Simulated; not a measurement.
# Co2F4, RPBE with spin-orbit coupling: a self-consistent calculation at fixed positions

Program: an electronic-structure code (development build), plane waves with its own PAW datasets. The cell is strained, with displaced atoms. It was generated, and needn't be a real material.

## Input

Lengths are in Å, energies in eV and positions fractional. Keys for the starting density, mixing and convergence are left out.

```yaml
crystal:
  lattice:
    - [4.673049, 0.035896, 0.028085]
    - [0.035896, 4.727889, 0.003835]
    - [0.019033, 0.002599, 3.131616]
  atoms:
    - { symbol: Co, position: [0.986083, 0.010568, 0.008185], spin: 3, spin_axis: [0.99995, 0.00768, 0.00601] }
    - { symbol: Co, position: [0.501485, 0.486063, 0.522069], spin: 3, spin_axis: [0.99995, 0.00768, 0.00601] }
    - { symbol: F, position: [0.316467, 0.319994, 0.00024] }
    - { symbol: F, position: [0.2118, 0.781874, 0.521479] }
    - { symbol: F, position: [0.686704, 0.68777, 0.026025] }
    - { symbol: F, position: [0.786045, 0.214213, 0.469056] }
kpoints:
  mp_grid: { grid: [4, 4, 6], shift: [0.5, 0.0, 0.5] }
magnetization:
  noncollinear: true
  spin_orbit: true
scf:
  occupations: { method: cold, width: 0.243 }
hamiltonian:
  pseudopotentials: { kind: paw_fr }
  xc: rpbe
basis:
  ecutwfc: 420
```

## Result

- Free energy: -13503.0729 eV per cell, -2250.5121 eV per atom (its zero depends on the PAW datasets)
- Energy extrapolated to zero smearing: -13503.0849 eV per cell
- Valence electrons: 62
- k-points at the start of the run: 96
- Spin: spinor wavefunctions
- Total spin moment of the cell: about (4.8, -2.9, -2.1) μB

Electrons near each atom are the smooth valence density's integral over a sphere (radii in Å: Co 1.39, F 0.96). The spheres may overlap, only waves up to 11 Å⁻¹ are summed, and the values aren't ionic charges. The spin moments are the program's own, under a smooth weight round each atom that overlaps its neighbours', so an atom can show some of a neighbour's spin and they needn't add up to the total.

| Atom | Electrons | Spin moment (x, y, z), μB |
|---|---|---|
| Co 1 | 16.20 | 2.02, -1.25, -0.94 |
| Co 2 | 17.08 | 2.17, -1.28, -0.89 |
| F 3 | 6.77 | 0.32, -0.19, -0.14 |
| F 4 | 6.74 | 0.27, -0.16, -0.12 |
| F 5 | 6.75 | 0.28, -0.17, -0.12 |
| F 6 | 6.79 | 0.37, -0.22, -0.16 |

Long-wave Fourier components of the smooth valence density, as the integral over the cell of the density times exp(-iG·r), in electrons:

| h k l | d, Å | Re | Im |
|---|---|---|---|
| 0 1 0 | 4.728 | -2.46 | -2.03 |
| 1 0 0 | 4.672 | -2.16 | 1.45 |
| 1 1 0 | 3.349 | 29.7 | 1.78 |
| 1 -1 0 | 3.298 | 26.8 | 0.94 |
| 0 0 1 | 3.131 | 0.21 | -0.15 |
| 1 0 1 | 2.616 | 19.1 | -1.01 |
| 0 1 1 | 2.612 | 16.0 | -1.76 |
| 0 1 -1 | 2.609 | 17.5 | 2.15 |
| 1 0 -1 | 2.587 | 14.2 | 2.83 |
| 0 2 0 | 2.364 | 6.73 | 0.55 |
| 2 0 0 | 2.336 | 6.90 | 1.72 |
| 1 1 1 | 2.298 | -15.7 | 0.66 |
| 1 -1 1 | 2.279 | 18.0 | 3.19 |
| 1 1 -1 | 2.276 | -14.3 | -1.69 |

This state isn't known to be the ground state.
